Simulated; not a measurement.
# Pb2V2F6, r2SCAN +U: a self-consistent calculation at fixed positions

Program: an electronic-structure code (development build), plane waves with its own PAW datasets. The cell is a known structure type with other elements put in, at an estimated volume. It was generated, and needn't be a real material.

## Input

Lengths are in Å, energies in eV and positions fractional. Keys for the starting density, mixing and convergence are left out.

```yaml
crystal:
  lattice:
    - [3.91744261, 0.0, 4.81638457]
    - [0.0, 3.91744261, 0.0]
    - [3.91744261, 0.0, -4.81638457]
  atoms:
    - { symbol: Pb, position: [0.0, 0.0, 0.0] }
    - { symbol: Pb, position: [0.5, 0.0, 0.5] }
    - { symbol: V, position: [0.0334, 0.5, 0.4666], spin: 2.0 }
    - { symbol: V, position: [0.5334, 0.5, 0.9666], spin: -2.0 }
    - { symbol: F, position: [0.3551, 0.5, 0.1449] }
    - { symbol: F, position: [0.8551, 0.5, 0.6449] }
    - { symbol: F, position: [0.09445, 0.0, 0.40555] }
    - { symbol: F, position: [0.59445, 0.0, 0.90555] }
    - { symbol: F, position: [0.34445, 0.5, 0.65555] }
    - { symbol: F, position: [0.84445, 0.5, 0.15555] }
kpoints:
  mp_grid: { grid: [3, 5, 3], shift: [0.0, 0.0, 0.0] }
magnetization:
  spin_polarized: true
scf:
  occupations: { method: fermi_dirac }
hamiltonian:
  pseudopotentials: { kind: paw }
  xc: r2scan
  hubbard:
    projectors: all-electron-ortho-atomic
    sites: [{ species: V, l: d, u_eff: 1.87 }]
basis:
  ecutwfc: 500
```

## Result

- Free energy: -34534.9589 eV per cell, -3453.4959 eV per atom (its zero depends on the PAW datasets)
- Energy extrapolated to zero smearing: -34534.9121 eV per cell
- Valence electrons: 96
- k-points at the start of the run: 12
- Spin: collinear
- Total spin moment of the cell: about 0.0 μB

Electrons near each atom are the smooth valence density's integral over a sphere (radii in Å: Pb 1.40, V 1.40, F 0.96). The spheres may overlap, only waves up to 11 Å⁻¹ are summed, and the values aren't ionic charges. The spin moments are the program's own, from other spheres that don't overlap.

| Atom | Electrons | Spin moment, μB |
|---|---|---|
| Pb 1 | 11.87 | 0.00 |
| Pb 2 | 11.87 | 0.00 |
| V 3 | 13.00 | 1.89 |
| V 4 | 13.00 | -1.89 |
| F 5 | 6.83 | -0.06 |
| F 6 | 6.83 | 0.06 |
| F 7 | 6.80 | 0.03 |
| F 8 | 6.80 | -0.03 |
| F 9 | 6.80 | 0.00 |
| F 10 | 6.80 | 0.00 |

Long-wave Fourier components of the smooth valence density, as its integral over the cell times exp(-iG·r), in electrons:

| h k l | d, Å | Re | Im |
|---|---|---|---|
| 1 0 -1 | 4.816 | -4.70 | 19.7 |
| 0 1 0 | 3.917 | -13.1 | 0.00 |
| 1 0 1 | 3.917 | -13.1 | 0.00 |
| 0 0 2 | 3.039 | 27.9 | -3.83 |
| 1 1 -1 | 3.039 | 27.9 | 3.83 |
| 1 -1 -1 | 3.039 | 27.9 | 3.83 |
| 2 0 0 | 3.039 | 27.9 | 3.83 |
| 1 1 1 | 2.770 | 19.2 | 0.00 |
| 1 -1 1 | 2.770 | 19.2 | 0.00 |
| 2 0 -2 | 2.408 | -1.16 | -28.6 |
| 0 1 2 | 2.401 | 7.94 | 21.2 |
| 0 1 -2 | 2.401 | 7.94 | -21.2 |
| 2 1 0 | 2.401 | 7.94 | -21.2 |
| 2 -1 0 | 2.401 | 7.94 | -21.2 |

This state isn't known to be the ground state.
